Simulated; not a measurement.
# Nb6Eu2, a composed functional: a self-consistent calculation at fixed positions

Program: an electronic-structure code (development build), plane waves with its own PAW datasets. The cell is a known structure type with other elements put in, then strained and with its atoms displaced. It was generated, and needn't be a real material.

## Input

Lengths are in Å, energies in eV and positions fractional. Keys for the starting density, mixing and convergence are left out.

```yaml
crystal:
  lattice:
    - [5.359487, 0.158589, 0.070279]
    - [0.158589, 5.506229, -0.040008]
    - [0.070279, -0.040008, 5.298633]
  atoms:
    - { symbol: Nb, position: [0.251406, 0.984688, 0.507459] }
    - { symbol: Nb, position: [0.494112, 0.756262, 0.997672] }
    - { symbol: Nb, position: [0.73775, 0.995345, 0.524644] }
    - { symbol: Nb, position: [0.492315, 0.25929, 0.985448] }
    - { symbol: Nb, position: [0.998986, 0.502478, 0.754201] }
    - { symbol: Nb, position: [0.9785, 0.488902, 0.228779] }
    - { symbol: Eu, position: [0.004113, 0.023552, 0.999694] }
    - { symbol: Eu, position: [0.52938, 0.470921, 0.486963] }
kpoints:
  mp_grid: { grid: [4, 4, 4], shift: [0.5, 0.5, 0.5] }
magnetization:
  spin_polarized: false
scf:
  occupations: { method: fermi_dirac }
  lower_state_search: standard
hamiltonian:
  pseudopotentials: { kind: paw }
  xc: { exchange: r2scan, correlation: pbe }
basis:
  ecutwfc: 500
```

## Result

- Free energy: -44918.1338 eV per cell, -5614.7667 eV per atom (its zero depends on the PAW datasets)
- Energy extrapolated to zero smearing: -44917.9758 eV per cell
- Valence electrons: 112
- k-points at the start of the run: 32
- Spin: not polarised

Electrons near each atom are the smooth valence density's integral over a sphere (radii in Å: Nb 1.40, Eu 1.40). The spheres may overlap, only waves up to 11 Å⁻¹ are summed, and the values aren't ionic charges.

| Atom | Electrons |
|---|---|
| Nb 1 | 11.40 |
| Nb 2 | 11.35 |
| Nb 3 | 11.46 |
| Nb 4 | 11.44 |
| Nb 5 | 11.45 |
| Nb 6 | 11.51 |
| Eu 7 | 15.20 |
| Eu 8 | 15.21 |

Long-wave Fourier components of the smooth valence density, as its integral over the cell times exp(-iG·r), in electrons:

| h k l | d, Å | Re | Im |
|---|---|---|---|
| 0 1 0 | 5.499 | -0.15 | -3.83 |
| 1 0 0 | 5.351 | -0.74 | 2.75 |
| 0 0 1 | 5.297 | 1.80 | 2.21 |
| 1 1 0 | 3.953 | 6.06 | -3.80 |
| 0 1 -1 | 3.846 | 4.69 | -3.30 |
| 1 0 1 | 3.816 | 8.44 | -2.81 |
| 0 1 1 | 3.785 | 4.04 | 1.84 |
| 1 -1 0 | 3.727 | 4.19 | -3.40 |
| 1 0 -1 | 3.715 | 7.57 | -2.90 |
| 1 1 1 | 3.181 | -3.94 | -2.97 |
| 1 1 -1 | 3.155 | 1.77 | -0.75 |
| 1 -1 1 | 3.092 | -0.05 | 3.94 |
| 1 -1 -1 | 3.006 | 1.54 | 5.44 |
| 0 2 0 | 2.749 | 28.7 | 3.96 |

This state isn't known to be the ground state.
